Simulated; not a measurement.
# ErCo2Si2, a composed functional: a self-consistent calculation at fixed positions

Program: an electronic-structure code (development build), plane waves with its own PAW datasets. The cell is a slab in vacuum. It was generated, and needn't be a real material.

## Input

Lengths are in Å, energies in eV and positions fractional. Keys for the starting density, mixing and convergence are left out.

```yaml
crystal:
  lattice:
    - [3.930022, 0.0, 0.0]
    - [-1.952451, -5.333358, 0.0]
    - [0.0, 0.0, 19.83236918]
  atoms:
    - { symbol: Er, position: [0.062302, 0.230586, 0.57140774] }
    - { symbol: Co, position: [0.293003, 0.560628, 0.42859226] }
    - { symbol: Co, position: [0.771998, 0.65632, 0.5155158] }
    - { symbol: Si, position: [0.659633, 0.280865, 0.45440524] }
    - { symbol: Si, position: [0.454463, 0.884109, 0.50403197] }
kpoints:
  mp_grid: { grid: [5, 4, 1], shift: [0.5, 0.0, 0.0] }
magnetization:
  spin_polarized: false
scf:
  occupations: { method: fermi_dirac }
hamiltonian:
  pseudopotentials: { kind: paw }
  xc: { exchange: r2scan, correlation: pbesol }
efield:
  axis: 3
  dipole_correction: true
basis:
  ecutwfc: 500
```

## Result

- Free energy: -23658.0653 eV per cell, -4731.6131 eV per atom (its zero depends on the PAW datasets)
- Energy extrapolated to zero smearing: -23657.7917 eV per cell
- Valence electrons: 64
- k-points at the start of the run: 11
- Spin: not polarised

Electrons near each atom are the smooth valence density's integral over a sphere (radii in Å: Er 1.40, Co 1.39, Si 1.40). The spheres may overlap, only waves up to 11 Å⁻¹ are summed, and the values aren't ionic charges.

| Atom | Electrons |
|---|---|
| Er 1 | 19.92 |
| Co 2 | 16.41 |
| Co 3 | 16.77 |
| Si 4 | 3.38 |
| Si 5 | 3.77 |

Long-wave Fourier components of the smooth valence density, as its integral over the cell times exp(-iG·r), in electrons:

| h k l | d, Å | Re | Im |
|---|---|---|---|
| 0 0 1 | 19.832 | -59.2 | 2.69 |
| 0 0 2 | 9.916 | 46.2 | -4.88 |
| 0 0 3 | 6.611 | -28.5 | 6.31 |
| 0 1 0 | 5.333 | -18.9 | -0.84 |
| 0 1 1 | 5.150 | 25.8 | 5.88 |
| 0 1 -1 | 5.150 | 9.39 | -6.86 |
| 0 0 4 | 4.958 | 10.4 | -7.02 |
| 0 1 2 | 4.697 | -28.2 | -7.07 |
| 0 1 -2 | 4.697 | 0.28 | 15.2 |
| 0 1 3 | 4.151 | 25.6 | 4.32 |
| 0 1 -3 | 4.151 | -7.68 | -22.0 |
| 0 0 5 | 3.966 | 4.46 | 7.20 |
| 1 0 0 | 3.691 | 10.6 | -4.67 |
| 1 -1 0 | 3.685 | 14.1 | 18.2 |

This state isn't known to be the ground state.
